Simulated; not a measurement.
# Rb2Pt, a composed functional: a self-consistent calculation at fixed positions

Program: an electronic-structure code (development build), plane waves with its own PAW datasets. The cell is a known structure type with other elements put in, then strained and with its atoms displaced. It was generated, and needn't be a real material.

## Input

Lengths are in Å, energies in eV and positions fractional. Keys for the starting density, mixing and convergence are left out.

```yaml
crystal:
  lattice:
    - [0.000963, 3.558301, 3.543135]
    - [3.546645, 0.006986, 3.537111]
    - [3.531508, 3.537141, 0.022123]
  atoms:
    - { symbol: Rb, position: [0.218406, 0.270739, 0.261599] }
    - { symbol: Rb, position: [0.750968, 0.722167, 0.758674] }
    - { symbol: Pt, position: [0.025472, 0.995253, 0.008056] }
kpoints:
  mp_grid: { grid: [5, 5, 5], shift: [0.0, 0.5, 0.5] }
magnetization:
  spin_polarized: false
scf:
  occupations: { method: fermi_dirac }
  lower_state_search: "off"
hamiltonian:
  pseudopotentials: { kind: paw }
  xc: { exchange: r2scan, correlation: pbesol }
basis:
  ecutwfc: 500
```

## Result

- Free energy: -19118.7070 eV per cell, -6372.9023 eV per atom (its zero depends on the PAW datasets)
- Energy extrapolated to zero smearing: -19118.7070 eV per cell
- Valence electrons: 36
- k-points at the start of the run: 63
- Spin: not polarised

Electrons near each atom are the smooth valence density's integral over a sphere (radii in Å: Rb 1.40, Pt 1.40). The spheres may overlap, only waves up to 11 Å⁻¹ are summed, and the values aren't ionic charges.

| Atom | Electrons |
|---|---|
| Rb 1 | 7.60 |
| Rb 2 | 7.60 |
| Pt 3 | 17.16 |

Long-wave Fourier components of the smooth valence density, as its integral over the cell times exp(-iG·r), in electrons:

| h k l | d, Å | Re | Im |
|---|---|---|---|
| 1 1 1 | 4.096 | 14.4 | -2.47 |
| 1 0 0 | 4.095 | 14.9 | -2.11 |
| 0 1 0 | 4.085 | 12.2 | 0.38 |
| 0 0 1 | 4.062 | 13.8 | -0.70 |
| 1 0 1 | 3.544 | 2.37 | -2.93 |
| 0 1 1 | 3.538 | 2.73 | 0.14 |
| 1 1 0 | 3.529 | 2.57 | -2.78 |
| 2 1 1 | 2.511 | 14.8 | -2.07 |
| 1 -1 0 | 2.509 | 15.0 | -1.25 |
| 1 2 1 | 2.505 | 15.0 | -0.88 |
| 1 1 2 | 2.499 | 15.0 | -2.12 |
| 1 0 -1 | 2.493 | 15.0 | 0.01 |
| 0 1 -1 | 2.491 | 15.0 | 1.25 |
| 2 0 1 | 2.142 | 5.83 | -2.73 |

This state isn't known to be the ground state.
